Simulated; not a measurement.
# YRu2Si2, r2SCAN: a self-consistent calculation at fixed positions

Program: an electronic-structure code (development build), plane waves with its own PAW datasets. The cell is strained, with displaced atoms. It was generated, and needn't be a real material.

## Input

Lengths are in Å, energies in eV and positions fractional. Keys for the starting density, mixing and convergence are left out.

```yaml
crystal:
  lattice:
    - [-0.008034, 4.20742, -0.003263]
    - [4.216588, -0.008034, 0.003558]
    - [2.100193, 2.103437, -4.802179]
  atoms:
    - { symbol: "Y", position: [0.993689, 0.973445, 0.010211] }
    - { symbol: Ru, position: [0.79521, 0.242221, 0.492066] }
    - { symbol: Ru, position: [0.269042, 0.779647, 0.494764] }
    - { symbol: Si, position: [0.383697, 0.35956, 0.254937] }
    - { symbol: Si, position: [0.626764, 0.644904, 0.762603] }
kpoints:
  mp_grid: { grid: [5, 5, 4], shift: [0.5, 0.5, 0.0] }
magnetization:
  spin_polarized: false
scf:
  occupations: { method: fermi_dirac }
  lower_state_search: "off"
hamiltonian:
  pseudopotentials: { kind: paw }
  xc: r2scan
basis:
  ecutwfc: 500
```

## Result

- Free energy: -16923.4752 eV per cell, -3384.6950 eV per atom (its zero depends on the PAW datasets)
- Energy extrapolated to zero smearing: -16923.4337 eV per cell
- Valence electrons: 51
- k-points at the start of the run: 51
- Spin: not polarised

Electrons near each atom are the smooth valence density's integral over a sphere (radii in Å: Y 1.40, Ru 1.40, Si 1.40). The spheres may overlap, only waves up to 11 Å⁻¹ are summed, and the values aren't ionic charges.

| Atom | Electrons |
|---|---|
| Y 1 | 8.80 |
| Ru 2 | 15.42 |
| Ru 3 | 15.41 |
| Si 4 | 4.07 |
| Si 5 | 3.81 |

Long-wave Fourier components of the smooth valence density, as its integral over the cell times exp(-iG·r), in electrons:

| h k l | d, Å | Re | Im |
|---|---|---|---|
| 0 0 1 | 4.802 | -18.2 | -1.61 |
| 0 1 0 | 3.863 | 7.04 | 0.96 |
| 0 1 1 | 3.858 | 0.69 | 0.99 |
| 1 0 1 | 3.856 | 2.32 | 0.36 |
| 1 0 0 | 3.852 | 5.87 | -0.02 |
| 1 -1 0 | 2.984 | -11.5 | 1.84 |
| 1 1 1 | 2.973 | -11.5 | 4.94 |
| 0 1 -1 | 2.552 | 3.25 | 1.20 |
| 1 0 2 | 2.550 | 6.08 | -0.61 |
| 0 1 2 | 2.548 | 7.10 | 0.12 |
| 1 0 -1 | 2.546 | 3.55 | 0.81 |
| 1 -1 1 | 2.537 | 19.8 | -2.26 |
| 1 -1 -1 | 2.532 | 19.9 | -3.01 |
| 1 1 0 | 2.528 | 19.4 | -3.46 |

This state isn't known to be the ground state.
